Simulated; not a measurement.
# Na8O6Co2, PBE: a self-consistent calculation at fixed positions

Program: an electronic-structure code (development build), plane waves with its own PAW datasets. The cell is disordered. It was generated, and needn't be a real material.

## Input

Lengths are in Å, energies in eV and positions fractional. Keys for the starting density, mixing and convergence are left out.

```yaml
crystal:
  lattice:
    - [5.859442, -1.477665, -1.757472]
    - [-0.897281, 7.247687, 0.622393]
    - [-0.527203, -0.408184, 6.539167]
  atoms:
    - { symbol: Na, position: [0.928215, 0.830792, 0.689789] }
    - { symbol: Na, position: [0.813921, 0.811507, 0.101008] }
    - { symbol: O, position: [0.879307, 0.070964, 0.87745] }
    - { symbol: O, position: [0.455517, 0.547549, 0.900357] }
    - { symbol: Na, position: [0.979851, 0.245065, 0.214007] }
    - { symbol: Na, position: [0.616947, 0.033351, 0.432328] }
    - { symbol: Co, position: [0.921793, 0.538261, 0.427513] }
    - { symbol: Co, position: [0.504245, 0.634648, 0.386233] }
    - { symbol: O, position: [0.818716, 0.488811, 0.086505] }
    - { symbol: O, position: [0.574049, 0.343342, 0.851095] }
    - { symbol: Na, position: [0.465678, 0.997311, 0.820408] }
    - { symbol: Na, position: [0.452944, 0.313088, 0.156094] }
    - { symbol: O, position: [0.813263, 0.282537, 0.844749] }
    - { symbol: O, position: [0.143431, 0.027112, 0.442722] }
    - { symbol: Na, position: [0.142466, 0.262241, 0.692612] }
    - { symbol: Na, position: [0.17811, 0.629487, 0.004828] }
kpoints:
  mp_grid: { grid: [4, 3, 3], shift: [0.0, 0.5, 0.5] }
magnetization:
  spin_polarized: false
scf:
  occupations: { method: fermi_dirac }
  lower_state_search: "off"
hamiltonian:
  pseudopotentials: { kind: paw }
  xc: pbe
basis:
  ecutwfc: 420
```

## Result

- Free energy: -25532.1906 eV per cell, -1595.7619 eV per atom (its zero depends on the PAW datasets)
- Energy extrapolated to zero smearing: -25531.8801 eV per cell
- Valence electrons: 142
- k-points at the start of the run: 19
- Spin: not polarised

Electrons near each atom are the smooth valence density's integral over a sphere (radii in Å: Na 1.40, O 0.95, Co 1.39). The spheres may overlap, only waves up to 11 Å⁻¹ are summed, and the values aren't ionic charges.

| Atom | Electrons |
|---|---|
| Na 1 | 8.41 |
| Na 2 | 8.41 |
| O 3 | 5.51 |
| O 4 | 5.42 |
| Na 5 | 8.46 |
| Na 6 | 8.27 |
| Co 7 | 16.11 |
| Co 8 | 16.07 |
| O 9 | 5.45 |
| O 10 | 5.37 |
| Na 11 | 8.35 |
| Na 12 | 8.43 |
| O 13 | 5.41 |
| O 14 | 5.43 |
| Na 15 | 8.44 |
| Na 16 | 8.42 |

Long-wave Fourier components of the smooth valence density, as its integral over the cell times exp(-iG·r), in electrons:

| h k l | d, Å | Re | Im |
|---|---|---|---|
| 0 1 0 | 6.772 | -16.5 | -1.55 |
| 0 0 1 | 6.152 | -0.30 | -6.33 |
| 1 0 0 | 5.475 | 5.29 | 17.8 |
| 1 -1 0 | 5.377 | 5.18 | 3.67 |
| 1 0 -1 | 5.067 | -9.80 | -1.83 |
| 0 1 -1 | 4.813 | -10.0 | -27.9 |
| 1 -1 -1 | 4.702 | -3.01 | 2.50 |
| 0 1 1 | 4.332 | 6.33 | 8.52 |
| 1 1 0 | 3.634 | -3.14 | -3.03 |
| 1 1 -1 | 3.621 | 25.3 | 13.7 |
| 1 -1 1 | 3.609 | 0.45 | -1.97 |
| 1 -2 0 | 3.548 | 1.57 | -0.27 |
| 1 0 1 | 3.522 | 2.20 | 2.46 |
| 0 2 0 | 3.386 | 5.89 | -13.8 |

This state isn't known to be the ground state.
